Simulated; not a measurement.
# F12Ag2Pd2, a composed functional: a self-consistent calculation at fixed positions

Program: an electronic-structure code (development build), plane waves with its own PAW datasets. The cell is strained, with displaced atoms. It was generated, and needn't be a real material.

## Input

Lengths are in Å, energies in eV and positions fractional. Keys for the starting density, mixing and convergence are left out.

```yaml
crystal:
  lattice:
    - [2.19819, 4.232084, -0.060898]
    - [-5.145314, 0.31333, 0.097414]
    - [-2.428454, -1.172591, 9.973598]
  atoms:
    - { symbol: F, position: [0.412622, 0.957831, 0.137861] }
    - { symbol: F, position: [0.639458, 0.051137, 0.886542] }
    - { symbol: F, position: [0.06322, 0.513861, 0.36184] }
    - { symbol: F, position: [0.957133, 0.486956, 0.647384] }
    - { symbol: Ag, position: [0.509767, 0.501837, 0.499699] }
    - { symbol: F, position: [0.713924, 0.842694, 0.361827] }
    - { symbol: F, position: [0.237044, 0.112884, 0.636556] }
    - { symbol: Ag, position: [0.03713, 0.011045, 0.006888] }
    - { symbol: F, position: [0.427761, 0.159441, 0.376632] }
    - { symbol: F, position: [0.528864, 0.810503, 0.619839] }
    - { symbol: F, position: [0.957799, 0.26237, 0.126793] }
    - { symbol: F, position: [0.992035, 0.708815, 0.857068] }
    - { symbol: F, position: [0.663601, 0.556564, 0.142953] }
    - { symbol: F, position: [0.351254, 0.45748, 0.874854] }
    - { symbol: Pd, position: [0.691145, 0.183111, 0.257168] }
    - { symbol: Pd, position: [0.31445, 0.793947, 0.752148] }
kpoints:
  mp_grid: { grid: [4, 4, 2], shift: [0.0, 0.5, 0.5] }
magnetization:
  spin_polarized: false
scf:
  occupations: { method: fermi_dirac, width: 0.0109 }
  lower_state_search: "off"
hamiltonian:
  pseudopotentials: { kind: paw }
  xc: { exchange: pbe, correlation: lda }
basis:
  ecutwfc: 420
```

## Result

- Free energy: -39134.0961 eV per cell, -2445.8810 eV per atom (its zero depends on the PAW datasets)
- Energy extrapolated to zero smearing: -39134.0901 eV per cell
- Valence electrons: 158
- k-points at the start of the run: 16
- Spin: not polarised

Electrons near each atom are the smooth valence density's integral over a sphere (radii in Å: F 0.96, Ag 1.40, Pd 1.40). The spheres may overlap, only waves up to 11 Å⁻¹ are summed, and the values aren't ionic charges.

| Atom | Electrons |
|---|---|
| F 1 | 6.74 |
| F 2 | 6.63 |
| F 3 | 6.59 |
| F 4 | 6.59 |
| Ag 5 | 17.81 |
| F 6 | 6.75 |
| F 7 | 6.68 |
| Ag 8 | 17.80 |
| F 9 | 6.69 |
| F 10 | 6.73 |
| F 11 | 6.69 |
| F 12 | 6.66 |
| F 13 | 6.61 |
| F 14 | 6.66 |
| Pd 15 | 17.97 |
| Pd 16 | 17.80 |

Long-wave Fourier components of the smooth valence density, as its integral over the cell times exp(-iG·r), in electrons:

| h k l | d, Å | Re | Im |
|---|---|---|---|
| 0 0 1 | 9.920 | -0.10 | -1.49 |
| 0 0 2 | 4.960 | -5.11 | 0.60 |
| 0 1 0 | 4.638 | 8.85 | 1.55 |
| 0 1 1 | 4.516 | -2.29 | -6.39 |
| 1 0 0 | 4.317 | -15.7 | -1.08 |
| 1 0 -1 | 4.173 | -3.47 | -3.04 |
| 1 -1 -1 | 4.113 | 0.78 | -0.35 |
| 1 -1 0 | 3.985 | -7.55 | 1.29 |
| 0 1 -1 | 3.945 | 54.8 | 1.18 |
| 1 0 1 | 3.773 | 57.2 | 1.82 |
| 0 1 2 | 3.729 | -8.78 | -6.06 |
| 1 -1 -2 | 3.637 | 54.3 | -1.65 |
| 1 0 -2 | 3.503 | 7.36 | -0.26 |
| 1 -1 1 | 3.388 | -0.83 | -0.27 |

This state isn't known to be the ground state.
